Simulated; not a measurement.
# Sb3CuHf2, PBE: a self-consistent calculation at fixed positions

Program: an electronic-structure code (development build), plane waves with its own PAW datasets. The cell is strained, with displaced atoms. It was generated, and needn't be a real material.

## Input

Lengths are in Å, energies in eV and positions fractional. Keys for the starting density, mixing and convergence are left out.

```yaml
crystal:
  lattice:
    - [4.063828, -0.009869, -0.030187]
    - [-0.009869, 4.023554, -0.038779]
    - [-0.066158, -0.084989, 8.959523]
  atoms:
    - { symbol: Sb, position: [0.495376, 0.472279, 0.979098] }
    - { symbol: Cu, position: [0.998135, 0.057937, 0.99794] }
    - { symbol: Hf, position: [0.975144, 0.483864, 0.725763] }
    - { symbol: Hf, position: [0.491973, 0.945385, 0.256385] }
    - { symbol: Sb, position: [0.020678, 0.532045, 0.365844] }
    - { symbol: Sb, position: [0.484124, 0.038789, 0.641041] }
kpoints:
  mp_grid: { grid: [5, 5, 2], shift: [0.0, 0.0, 0.5] }
magnetization:
  spin_polarized: false
scf:
  occupations: { method: fermi_dirac }
  lower_state_search: "off"
hamiltonian:
  pseudopotentials: { kind: paw }
  xc: pbe
basis:
  ecutwfc: 420
```

## Result

- Free energy: -57522.3720 eV per cell, -9587.0620 eV per atom (its zero depends on the PAW datasets)
- Energy extrapolated to zero smearing: -57522.3161 eV per cell
- Valence electrons: 116
- k-points at the start of the run: 25
- Spin: not polarised

Electrons near each atom are the smooth valence density's integral over a sphere (radii in Å: Sb 1.40, Cu 1.40, Hf 1.40). The spheres may overlap, only waves up to 11 Å⁻¹ are summed, and the values aren't ionic charges.

| Atom | Electrons |
|---|---|
| Sb 1 | 13.19 |
| Cu 2 | 18.38 |
| Hf 3 | 23.86 |
| Hf 4 | 23.79 |
| Sb 5 | 13.20 |
| Sb 6 | 13.22 |

Long-wave Fourier components of the smooth valence density, as its integral over the cell times exp(-iG·r), in electrons:

| h k l | d, Å | Re | Im |
|---|---|---|---|
| 0 0 1 | 8.957 | 9.34 | 2.19 |
| 0 0 2 | 4.479 | -17.2 | -1.09 |
| 1 0 0 | 4.064 | 5.08 | -0.50 |
| 0 1 0 | 4.023 | 3.17 | -3.34 |
| 1 0 -1 | 3.721 | 7.25 | -20.7 |
| 0 1 -1 | 3.696 | -5.14 | 16.1 |
| 1 0 1 | 3.680 | -1.07 | 22.6 |
| 0 1 1 | 3.644 | 19.5 | -30.2 |
| 1 0 -2 | 3.032 | 6.43 | -10.6 |
| 0 1 -2 | 3.022 | 9.03 | 2.01 |
| 1 0 2 | 2.987 | 8.88 | 7.50 |
| 0 0 3 | 2.986 | 47.5 | 4.61 |
| 0 1 2 | 2.965 | 0.32 | -23.0 |
| 1 -1 0 | 2.866 | -27.6 | 4.51 |

This state isn't known to be the ground state.
